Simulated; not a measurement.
# B3N6LiSr4, a composed functional: a self-consistent calculation at fixed positions

Program: an electronic-structure code (development build), plane waves with its own PAW datasets. The cell is a slab in vacuum. It was generated, and needn't be a real material.

## Input

Lengths are in Å, energies in eV and positions fractional. Keys for the starting density, mixing and convergence are left out.

```yaml
crystal:
  lattice:
    - [6.620706, 0.0, 0.0]
    - [-2.086489, -6.314065, 0.0]
    - [0.0, 0.0, 15.343231]
  atoms:
    - { symbol: B, position: [0.043311, 0.964775, 0.035299] }
    - { symbol: B, position: [0.542038, 0.447649, 0.038276] }
    - { symbol: B, position: [0.815301, 0.227593, 0.214018] }
    - { symbol: "N", position: [0.460264, 0.552691, 0.323692] }
    - { symbol: "N", position: [0.119272, 0.874007, 0.320764] }
    - { symbol: "N", position: [0.140047, 0.873317, 0.095896] }
    - { symbol: "N", position: [0.432924, 0.524633, 0.098907] }
    - { symbol: "N", position: [0.592598, 0.022537, 0.211631] }
    - { symbol: "N", position: [0.003954, 0.390311, 0.212079] }
    - { symbol: Li, position: [0.292044, 0.709012, 0.211344] }
    - { symbol: Sr, position: [0.039128, 0.461957, 0.033461] }
    - { symbol: Sr, position: [0.298796, 0.196373, 0.210854] }
    - { symbol: Sr, position: [0.562647, 0.956242, 0.030496] }
    - { symbol: Sr, position: [0.801699, 0.721953, 0.20361] }
kpoints:
  mp_grid: { grid: [3, 3, 1], shift: [0.5, 0.0, 0.0] }
magnetization:
  spin_polarized: false
scf:
  occupations: { method: fermi_dirac }
  lower_state_search: "off"
hamiltonian:
  pseudopotentials: { kind: paw }
  xc: { exchange: rpw86, correlation: pbe }
basis:
  ecutwfc: 420
```

## Result

- Free energy: -17338.1803 eV per cell, -1238.4415 eV per atom (its zero depends on the PAW datasets)
- Energy extrapolated to zero smearing: -17337.9051 eV per cell
- Valence electrons: 82
- k-points at the start of the run: 5
- Spin: not polarised

Electrons near each atom are the smooth valence density's integral over a sphere (radii in Å: B 1.15, N 1.02, Li 1.40, Sr 1.40). The spheres may overlap, only waves up to 11 Å⁻¹ are summed, and the values aren't ionic charges.

| Atom | Electrons |
|---|---|
| B 1 | 3.23 |
| B 2 | 3.23 |
| B 3 | 3.44 |
| N 4 | 4.23 |
| N 5 | 4.27 |
| N 6 | 4.97 |
| N 7 | 4.96 |
| N 8 | 4.67 |
| N 9 | 4.94 |
| Li 10 | 2.61 |
| Sr 11 | 7.97 |
| Sr 12 | 8.06 |
| Sr 13 | 7.96 |
| Sr 14 | 8.02 |

Long-wave Fourier components of the smooth valence density, as its integral over the cell times exp(-iG·r), in electrons:

| h k l | d, Å | Re | Im |
|---|---|---|---|
| 0 0 1 | 15.343 | 36.6 | -53.8 |
| 0 0 2 | 7.672 | -10.0 | -26.1 |
| 0 1 0 | 6.314 | -0.48 | 5.61 |
| 1 0 0 | 6.286 | -0.83 | -6.60 |
| 0 1 1 | 5.839 | 3.31 | 0.78 |
| 0 1 -1 | 5.839 | -3.37 | 0.62 |
| 1 0 1 | 5.817 | -4.64 | -0.20 |
| 1 0 -1 | 5.817 | 5.10 | -1.15 |
| 1 -1 0 | 5.378 | -0.05 | 0.71 |
| 0 0 3 | 5.114 | 2.36 | 1.97 |
| 1 -1 1 | 5.075 | -8.38 | -0.14 |
| 1 -1 -1 | 5.075 | -3.90 | 8.03 |
| 0 1 2 | 4.875 | -2.13 | 1.46 |
| 0 1 -2 | 4.875 | -0.37 | 1.67 |

This state isn't known to be the ground state.
